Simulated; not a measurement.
# SSi, PBE: a self-consistent calculation at fixed positions

Program: an electronic-structure code (development build), plane waves with its own PAW datasets. The cell is a known structure type with other elements put in, at an estimated volume. It was generated, and needn't be a real material.

## Input

Lengths are in Å, energies in eV and positions fractional. Keys for the starting density, mixing and convergence are left out.

```yaml
crystal:
  lattice:
    - [0.0, 2.518792, 2.518792]
    - [2.518792, 0.0, 2.518792]
    - [2.518792, 2.518792, 0.0]
  atoms:
    - { symbol: S, position: [0.5, 0.5, 0.5] }
    - { symbol: Si, position: [0.0, 0.0, 0.0] }
kpoints:
  mp_grid: { grid: [6, 6, 6], shift: [0.0, 0.0, 0.0] }
magnetization:
  spin_polarized: false
scf:
  occupations: { method: methfessel_paxton, width: 0.0219 }
  lower_state_search: "off"
hamiltonian:
  pseudopotentials: { kind: paw }
  xc: pbe
basis:
  ecutwfc: 420
```

## Result

- Free energy: -1537.7049 eV per cell, -768.8524 eV per atom (its zero depends on the PAW datasets)
- Energy extrapolated to zero smearing: -1537.7048 eV per cell
- Valence electrons: 10
- k-points at the start of the run: 16
- Spin: not polarised

Electrons near each atom are the smooth valence density's integral over a sphere (radii in Å: S 1.32, Si 1.40). The spheres may overlap, only waves up to 11 Å⁻¹ are summed, and the values aren't ionic charges.

| Atom | Electrons |
|---|---|
| S 1 | 5.46 |
| Si 2 | 3.23 |

Long-wave Fourier components of the smooth valence density, as the integral over the cell of the density times exp(-iG·r), in electrons:

| h k l | d, Å | Re | Im |
|---|---|---|---|
| 0 0 1 | 2.909 | -1.53 | 0.00 |
| 0 1 0 | 2.909 | -1.53 | 0.00 |
| 1 0 0 | 2.909 | -1.53 | 0.00 |
| 1 1 1 | 2.909 | -1.53 | 0.00 |
| 0 1 1 | 2.519 | 2.35 | 0.00 |
| 1 0 1 | 2.519 | 2.35 | 0.00 |
| 1 1 0 | 2.519 | 2.35 | 0.00 |
| 0 1 -1 | 1.781 | 0.28 | 0.00 |
| 1 0 -1 | 1.781 | 0.28 | 0.00 |
| 1 1 2 | 1.781 | 0.28 | 0.00 |
| 1 2 1 | 1.781 | 0.28 | 0.00 |
| 1 -1 0 | 1.781 | 0.28 | 0.00 |
| 2 1 1 | 1.781 | 0.28 | 0.00 |
| 0 1 2 | 1.519 | -0.15 | 0.00 |

This state isn't known to be the ground state.
